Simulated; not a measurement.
# Ni2LaSi2, r2SCAN +U: a self-consistent calculation at fixed positions

Program: an electronic-structure code (development build), plane waves with its own PAW datasets. The cell is strained, with displaced atoms. It was generated, and needn't be a real material.

## Input

Lengths are in Å, energies in eV and positions fractional. Keys for the starting density, mixing and convergence are left out.

```yaml
crystal:
  lattice:
    - [-0.003231, 3.96603, 0.005052]
    - [3.963729, -0.003231, -0.024522]
    - [2.00923, 1.975429, -4.725237]
  atoms:
    - { symbol: Ni, position: [0.772311, 0.249448, 0.501939] }
    - { symbol: Ni, position: [0.260547, 0.729459, 0.501018] }
    - { symbol: La, position: [0.989154, 0.027989, 0.985924] }
    - { symbol: Si, position: [0.358663, 0.350698, 0.235103] }
    - { symbol: Si, position: [0.630787, 0.640648, 0.755131] }
kpoints:
  mp_grid: { grid: [5, 5, 4], shift: [0.0, 0.5, 0.0] }
magnetization:
  spin_polarized: false
scf:
  occupations: { method: fermi_dirac }
  lower_state_search: "off"
hamiltonian:
  pseudopotentials: { kind: paw }
  xc: r2scan
  hubbard:
    projectors: all-electron-ortho-atomic
    sites: [{ species: La, l: f, u_eff: 7.9 }]
basis:
  ecutwfc: 500
```

## Result

- Free energy: -19235.9542 eV per cell, -3847.1908 eV per atom (its zero depends on the PAW datasets)
- Energy extrapolated to zero smearing: -19235.9008 eV per cell
- Valence electrons: 55
- k-points at the start of the run: 51
- Spin: not polarised

Electrons near each atom are the smooth valence density's integral over a sphere (radii in Å: Ni 1.38, La 1.40, Si 1.40). The spheres may overlap, only waves up to 11 Å⁻¹ are summed, and the values aren't ionic charges.

| Atom | Electrons |
|---|---|
| Ni 1 | 18.08 |
| Ni 2 | 18.04 |
| La 3 | 8.40 |
| Si 4 | 3.91 |
| Si 5 | 3.94 |

Eigenvalues of the Hubbard occupation matrices (for one spin):

- La 3 4f: 0.01 0.01 0.01 0.01 0.01 0.01 0.01

Long-wave Fourier components of the smooth valence density, as its integral over the cell times exp(-iG·r), in electrons:

| h k l | d, Å | Re | Im |
|---|---|---|---|
| 0 0 1 | 4.715 | -24.6 | 0.94 |
| 0 1 1 | 3.670 | 4.44 | -0.54 |
| 1 0 0 | 3.659 | 4.20 | 0.18 |
| 1 0 1 | 3.653 | 1.36 | 0.80 |
| 0 1 0 | 3.638 | 1.31 | -1.13 |
| 1 -1 0 | 2.806 | -20.9 | 5.33 |
| 1 1 1 | 2.801 | -21.1 | 1.33 |
| 0 1 2 | 2.478 | 1.51 | -0.04 |
| 1 0 -1 | 2.466 | 2.53 | 0.05 |
| 1 0 2 | 2.461 | 4.13 | 0.56 |
| 0 1 -1 | 2.448 | 4.68 | -0.56 |
| 1 -1 -1 | 2.422 | 26.5 | -3.52 |
| 1 1 2 | 2.416 | 26.8 | -1.13 |
| 1 1 0 | 2.401 | 26.2 | -1.17 |

This state isn't known to be the ground state.
